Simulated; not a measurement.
# AgF6Cd, r2SCAN: a self-consistent calculation at fixed positions

Program: an electronic-structure code (development build), plane waves with its own PAW datasets. The cell is a known structure type with other elements put in, then strained and with its atoms displaced. It was generated, and needn't be a real material.

## Input

Lengths are in Å, energies in eV and positions fractional. Keys for the starting density, mixing and convergence are left out.

```yaml
crystal:
  lattice:
    - [2.506377, 4.289816, 0.165033]
    - [-2.517181, 4.296054, 0.111396]
    - [0.053218, -2.714324, 4.720666]
  atoms:
    - { symbol: Ag, position: [0.028592, 0.985296, 0.993311] }
    - { symbol: F, position: [0.259554, 0.662446, 0.767699] }
    - { symbol: F, position: [0.899138, 0.220339, 0.75072] }
    - { symbol: F, position: [0.630359, 0.877278, 0.732971] }
    - { symbol: F, position: [0.768209, 0.379497, 0.262019] }
    - { symbol: F, position: [0.126841, 0.79988, 0.272252] }
    - { symbol: F, position: [0.345869, 0.128429, 0.252143] }
    - { symbol: Cd, position: [0.492494, 0.527331, 0.529144] }
kpoints:
  mp_grid: { grid: [4, 4, 4], shift: [0.0, 0.5, 0.5] }
magnetization:
  spin_polarized: false
scf:
  occupations: { method: fermi_dirac }
  lower_state_search: "off"
hamiltonian:
  pseudopotentials: { kind: paw }
  xc: r2scan
basis:
  ecutwfc: 500
```

## Result

- Free energy: -20722.2905 eV per cell, -2590.2863 eV per atom (its zero depends on the PAW datasets)
- Energy extrapolated to zero smearing: -20722.2399 eV per cell
- Valence electrons: 81
- k-points at the start of the run: 32
- Spin: not polarised

Electrons near each atom are the smooth valence density's integral over a sphere (radii in Å: Ag 1.40, F 0.96, Cd 1.40). The spheres may overlap, only waves up to 11 Å⁻¹ are summed, and the values aren't ionic charges.

| Atom | Electrons |
|---|---|
| Ag 1 | 19.33 |
| F 2 | 6.98 |
| F 3 | 6.77 |
| F 4 | 6.76 |
| F 5 | 6.71 |
| F 6 | 6.77 |
| F 7 | 6.75 |
| Cd 8 | 19.56 |

Long-wave Fourier components of the smooth valence density, as its integral over the cell times exp(-iG·r), in electrons:

| h k l | d, Å | Re | Im |
|---|---|---|---|
| 0 0 1 | 4.805 | -2.19 | 3.59 |
| 1 0 0 | 4.203 | 0.61 | -4.68 |
| 0 1 0 | 4.172 | 3.21 | 4.69 |
| 1 1 -1 | 4.040 | 1.34 | -3.16 |
| 1 1 0 | 3.790 | 35.7 | -7.23 |
| 0 1 -1 | 3.696 | 34.2 | -0.15 |
| 1 0 -1 | 3.631 | 32.9 | 0.51 |
| 1 0 1 | 2.840 | 19.7 | -5.09 |
| 0 1 1 | 2.791 | 17.5 | -2.56 |
| 1 1 -2 | 2.677 | 18.1 | 0.90 |
| 1 -1 0 | 2.511 | 10.8 | -0.46 |
| 1 2 -1 | 2.488 | 9.32 | -0.82 |
| 2 1 -1 | 2.480 | 6.76 | -1.28 |
| 1 1 1 | 2.465 | -1.99 | 3.85 |

This state isn't known to be the ground state.
